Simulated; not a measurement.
# Ti2N2Br2, HSE06: a self-consistent calculation at fixed positions

Program: an electronic-structure code (development build), plane waves with its own PAW datasets. The cell is strained, with displaced atoms. It was generated, and needn't be a real material.

## Input

Lengths are in Å, energies in eV and positions fractional. Keys for the starting density, mixing and convergence are left out.

```yaml
crystal:
  lattice:
    - [3.902131, -0.028039, 0.079677]
    - [-0.023912, 3.252815, 0.016926]
    - [0.169053, 0.042109, 8.526304]
  atoms:
    - { symbol: Ti, position: [0.972168, 0.486133, 0.072224], spin: 1.0 }
    - { symbol: Ti, position: [0.508485, 0.991989, 0.911987], spin: 1.0 }
    - { symbol: "N", position: [0.022708, 0.019767, 0.947212], spin: 0.0 }
    - { symbol: "N", position: [0.486232, 0.507617, 0.045539], spin: 0.0 }
    - { symbol: Br, position: [0.005542, 0.984872, 0.337549], spin: 0.0 }
    - { symbol: Br, position: [0.515372, 0.532647, 0.674325], spin: 0.0 }
kpoints:
  mp_grid: { grid: [3, 3, 1], shift: [0, 0, 0] }
magnetization:
  spin_polarized: true
scf:
  occupations: { method: fermi_dirac }
hamiltonian:
  pseudopotentials: { kind: paw }
  xc: hse06
basis:
  ecutwfc: 420
```

## Result

The hybrid ran on the mesh above. Its free energy and density were then corrected to a 5×6×2 mesh, by adding the change that a PBE run showed between the two meshes.

- Free energy: -11344.2018 eV per cell, -1890.7003 eV per atom (its zero depends on the PAW datasets)
- Valence electrons: 48
- k-points at the start of the run: 5
- Spin: collinear, with every site's spin moment under 0.01 μB

Electrons near each atom are the smooth valence density's integral over a sphere (radii in Å: Ti 1.40, N 1.02, Br 1.40). The spheres may overlap, only waves up to 11 Å⁻¹ are summed, and the values aren't ionic charges.

| Atom | Electrons |
|---|---|
| Ti 1 | 11.73 |
| Ti 2 | 11.72 |
| N 3 | 5.15 |
| N 4 | 5.11 |
| Br 5 | 6.07 |
| Br 6 | 6.13 |

Long-wave Fourier components of the smooth valence density, as the integral over the cell of the density times exp(-iG·r), in electrons:

| h k l | d, Å | Re | Im |
|---|---|---|---|
| 0 0 1 | 8.521 | 22.2 | 1.34 |
| 0 0 2 | 4.260 | 11.6 | 1.70 |
| 1 0 0 | 3.900 | -0.13 | 1.24 |
| 1 0 1 | 3.601 | -0.02 | -11.2 |
| 1 0 -1 | 3.493 | -0.11 | 12.2 |
| 0 1 0 | 3.252 | 0.06 | 0.43 |
| 0 1 1 | 3.049 | -1.19 | 3.01 |
| 0 1 -1 | 3.028 | -0.03 | -4.86 |
| 1 0 2 | 2.936 | 2.34 | -3.02 |
| 0 0 3 | 2.840 | 10.1 | -0.18 |
| 1 0 -2 | 2.820 | 0.21 | 3.60 |
| 0 1 2 | 2.599 | -1.20 | 16.8 |
| 0 1 -2 | 2.572 | -0.75 | -18.1 |
| 1 -1 0 | 2.516 | -2.53 | 0.42 |

This state isn't known to be the ground state. A hybrid can settle in a wrong state on a partly filled d or f shell, so these values are doubtful.
